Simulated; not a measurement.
# K2NaAlF6, PBE: a self-consistent calculation at fixed positions

Program: an electronic-structure code (development build), plane waves with its own PAW datasets. The cell is strained, with displaced atoms. It was generated, and needn't be a real material.

## Input

Lengths are in Å, energies in eV and positions fractional. Keys for the starting density, mixing and convergence are left out.

```yaml
crystal:
  lattice:
    - [0.102652, 4.196143, 4.130373]
    - [4.176557, 0.14884, 4.084186]
    - [4.188164, 4.161563, 0.137232]
  atoms:
    - { symbol: K, position: [0.281689, 0.232519, 0.239359] }
    - { symbol: K, position: [0.761909, 0.775972, 0.730205] }
    - { symbol: Na, position: [0.506884, 0.484253, 0.488644] }
    - { symbol: Al, position: [0.001317, 0.005127, 0.010291] }
    - { symbol: F, position: [0.767364, 0.250177, 0.21966] }
    - { symbol: F, position: [0.219086, 0.790019, 0.20649] }
    - { symbol: F, position: [0.233909, 0.753519, 0.770203] }
    - { symbol: F, position: [0.803247, 0.228843, 0.778339] }
    - { symbol: F, position: [0.271995, 0.181701, 0.767787] }
    - { symbol: F, position: [0.791, 0.737141, 0.237687] }
kpoints:
  mp_grid: { grid: [4, 4, 4], shift: [0.0, 0.0, 0.5] }
magnetization:
  spin_polarized: false
scf:
  occupations: { method: fermi_dirac }
  lower_state_search: "off"
hamiltonian:
  pseudopotentials: { kind: paw }
  xc: pbe
basis:
  ecutwfc: 420
```

## Result

- Free energy: -9964.1519 eV per cell, -996.4152 eV per atom (its zero depends on the PAW datasets)
- Energy extrapolated to zero smearing: -9964.1519 eV per cell
- Valence electrons: 72
- k-points at the start of the run: 32
- Spin: not polarised

Electrons near each atom are the smooth valence density's integral over a sphere (radii in Å: K 1.40, Na 1.40, Al 1.40, F 0.96). The spheres may overlap, only waves up to 11 Å⁻¹ are summed, and the values aren't ionic charges.

| Atom | Electrons |
|---|---|
| K 1 | 7.83 |
| K 2 | 7.84 |
| Na 3 | 8.58 |
| Al 4 | 4.36 |
| F 5 | 6.76 |
| F 6 | 6.80 |
| F 7 | 6.72 |
| F 8 | 6.77 |
| F 9 | 6.77 |
| F 10 | 6.74 |

Long-wave Fourier components of the smooth valence density, as the integral over the cell of the density times exp(-iG·r), in electrons:

| h k l | d, Å | Re | Im |
|---|---|---|---|
| 1 1 1 | 4.873 | -0.50 | -1.23 |
| 1 0 0 | 4.715 | -1.74 | 0.00 |
| 0 0 1 | 4.658 | -0.63 | -0.43 |
| 0 1 0 | 4.643 | 0.21 | -0.37 |
| 0 1 1 | 4.129 | 8.00 | 2.84 |
| 1 0 1 | 4.100 | 9.54 | -1.43 |
| 1 1 0 | 4.035 | 8.59 | -0.08 |
| 1 1 2 | 2.950 | 7.56 | 1.58 |
| 2 1 1 | 2.942 | 7.84 | 1.71 |
| 1 2 1 | 2.917 | 6.33 | -4.11 |
| 1 -1 0 | 2.871 | 5.49 | -6.67 |
| 1 0 -1 | 2.856 | 6.01 | -1.93 |
| 0 1 -1 | 2.814 | 7.03 | -3.16 |
| 1 2 2 | 2.527 | -1.44 | -1.67 |

This state isn't known to be the ground state.
